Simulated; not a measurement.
# NiCe2In8, a composed functional: a self-consistent calculation at fixed positions

Program: an electronic-structure code (development build), plane waves with its own PAW datasets. The cell is a known structure type with other elements put in, at an estimated volume. It was generated, and needn't be a real material.

## Input

Lengths are in Å, energies in eV and positions fractional. Keys for the starting density, mixing and convergence are left out.

```yaml
crystal:
  lattice:
    - [4.601042, 0.0, 0.0]
    - [0.0, 4.601042, 0.0]
    - [0.0, 0.0, 12.073914]
  atoms:
    - { symbol: Ni, position: [0.0, 0.0, 0.0] }
    - { symbol: Ce, position: [0.0, 0.0, 0.30704] }
    - { symbol: Ce, position: [0.0, 0.0, 0.69296] }
    - { symbol: In, position: [0.5, 0.0, 0.5] }
    - { symbol: In, position: [0.0, 0.5, 0.5] }
    - { symbol: In, position: [0.5, 0.0, 0.11944] }
    - { symbol: In, position: [0.0, 0.5, 0.11944] }
    - { symbol: In, position: [0.5, 0.0, 0.88056] }
    - { symbol: In, position: [0.0, 0.5, 0.88056] }
    - { symbol: In, position: [0.5, 0.5, 0.30563] }
    - { symbol: In, position: [0.5, 0.5, 0.69437] }
kpoints:
  mp_grid: { grid: [4, 4, 2], shift: [0.5, 0.5, 0.0] }
magnetization:
  spin_polarized: false
scf:
  occupations: { method: methfessel_paxton, width: 0.1218 }
  lower_state_search: "off"
hamiltonian:
  pseudopotentials: { kind: paw }
  xc: { exchange: rpw86, correlation: none }
basis:
  ecutwfc: 420
```

## Result

- Free energy: -63517.5685 eV per cell, -5774.3244 eV per atom (its zero depends on the PAW datasets)
- Energy extrapolated to zero smearing: -63517.5709 eV per cell
- Valence electrons: 146
- k-points at the start of the run: 6
- Spin: not polarised

Electrons near each atom are the smooth valence density's integral over a sphere (radii in Å: Ni 1.38, Ce 1.40, In 1.40). The spheres may overlap, only waves up to 11 Å⁻¹ are summed, and the values aren't ionic charges.

| Atom | Electrons |
|---|---|
| Ni 1 | 17.63 |
| Ce 2 | 9.42 |
| Ce 3 | 9.42 |
| In 4 | 11.56 |
| In 5 | 11.56 |
| In 6 | 11.60 |
| In 7 | 11.60 |
| In 8 | 11.60 |
| In 9 | 11.60 |
| In 10 | 11.59 |
| In 11 | 11.59 |

Long-wave Fourier components of the smooth valence density, as its integral over the cell times exp(-iG·r), in electrons:

| h k l | d, Å | Re | Im |
|---|---|---|---|
| 0 0 1 | 12.074 | 12.8 | 0.00 |
| 0 0 2 | 6.037 | 11.1 | 0.00 |
| 0 1 0 | 4.601 | 11.3 | 0.00 |
| 1 0 0 | 4.601 | 11.3 | 0.00 |
| 0 1 1 | 4.299 | 17.2 | 0.00 |
| 0 1 -1 | 4.299 | 17.2 | 0.00 |
| 1 0 1 | 4.299 | 17.2 | 0.00 |
| 1 0 -1 | 4.299 | 17.2 | 0.00 |
| 0 0 3 | 4.025 | 1.26 | 0.00 |
| 0 1 2 | 3.659 | 19.3 | 0.00 |
| 0 1 -2 | 3.659 | 19.3 | 0.00 |
| 1 0 2 | 3.659 | 19.3 | 0.00 |
| 1 0 -2 | 3.659 | 19.3 | 0.00 |
| 1 1 0 | 3.253 | -8.06 | 0.00 |

This state isn't known to be the ground state.
